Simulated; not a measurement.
# Ag4Ga4O8, PBE: a self-consistent calculation at fixed positions

Program: an electronic-structure code (development build), plane waves with its own PAW datasets. The cell matches entry 1562113 of the Crystallography Open Database, at 0.985 times its volume per atom.

## Input

Lengths are in Å, energies in eV and positions fractional. Keys for the starting density, mixing and convergence are left out.

```yaml
crystal:
  lattice:
    - [5.533875, 0.0, 0.0]
    - [0.0, 7.111668, 0.0]
    - [0.0, 0.0, 5.441342]
  atoms:
    - { symbol: Ag, position: [0.4498, 0.1246, 0.4947] }
    - { symbol: Ag, position: [0.5502, 0.8754, 0.9947] }
    - { symbol: Ag, position: [0.0502, 0.6246, 0.9947] }
    - { symbol: Ag, position: [0.9498, 0.3754, 0.4947] }
    - { symbol: Ga, position: [0.0615, 0.1242, 0.996] }
    - { symbol: Ga, position: [0.9385, 0.8758, 0.496] }
    - { symbol: Ga, position: [0.4385, 0.6242, 0.496] }
    - { symbol: Ga, position: [0.5615, 0.3758, 0.996] }
    - { symbol: O, position: [0.3782, 0.1733, 0.9261] }
    - { symbol: O, position: [0.6218, 0.8267, 0.4261] }
    - { symbol: O, position: [0.1218, 0.6733, 0.4261] }
    - { symbol: O, position: [0.8782, 0.3267, 0.9261] }
    - { symbol: O, position: [0.0423, 0.0833, 0.3317] }
    - { symbol: O, position: [0.9577, 0.9167, 0.8317] }
    - { symbol: O, position: [0.4577, 0.5833, 0.8317] }
    - { symbol: O, position: [0.5423, 0.4167, 0.3317] }
kpoints:
  mp_grid: { grid: [3, 3, 4], shift: [0.5, 0.0, 0.0] }
magnetization:
  spin_polarized: false
scf:
  occupations: { method: fermi_dirac }
  lower_state_search: "off"
hamiltonian:
  pseudopotentials: { kind: paw }
  xc: pbe
basis:
  ecutwfc: 420
```

## Result

- Free energy: -50031.8401 eV per cell, -3126.9900 eV per atom (its zero depends on the PAW datasets)
- Energy extrapolated to zero smearing: -50031.8347 eV per cell
- Valence electrons: 176
- k-points at the start of the run: 12
- Spin: not polarised

Electrons near each atom are the smooth valence density's integral over a sphere (radii in Å: Ag 1.40, Ga 1.40, O 0.95). The spheres may overlap, only waves up to 11 Å⁻¹ are summed, and the values aren't ionic charges.

| Atom | Electrons |
|---|---|
| Ag 1 | 17.94 |
| Ag 2 | 17.94 |
| Ag 3 | 17.94 |
| Ag 4 | 17.94 |
| Ga 5 | 13.54 |
| Ga 6 | 13.54 |
| Ga 7 | 13.54 |
| Ga 8 | 13.54 |
| O 9 | 5.75 |
| O 10 | 5.75 |
| O 11 | 5.75 |
| O 12 | 5.75 |
| O 13 | 5.73 |
| O 14 | 5.73 |
| O 15 | 5.73 |
| O 16 | 5.73 |

Long-wave Fourier components of the smooth valence density, as its integral over the cell times exp(-iG·r), in electrons:

| h k l | d, Å | Re | Im |
|---|---|---|---|
| 1 1 0 | 4.367 | -3.33 | 0.00 |
| 1 -1 0 | 4.367 | -3.33 | 0.00 |
| 0 1 1 | 4.322 | -1.53 | 2.36 |
| 0 1 -1 | 4.322 | 1.53 | 2.36 |
| 0 2 0 | 3.556 | -0.69 | 0.00 |
| 1 1 1 | 3.406 | -1.25 | -1.53 |
| 1 1 -1 | 3.406 | 1.25 | -1.53 |
| 1 -1 1 | 3.406 | -1.25 | -1.53 |
| 1 -1 -1 | 3.406 | 1.25 | -1.53 |
| 1 2 0 | 2.991 | -43.5 | 0.00 |
| 1 -2 0 | 2.991 | 43.5 | 0.00 |
| 2 0 0 | 2.767 | 78.6 | 0.00 |
| 0 0 2 | 2.721 | 82.4 | 32.8 |
| 1 2 1 | 2.622 | -14.0 | -59.0 |

This state isn't known to be the ground state.
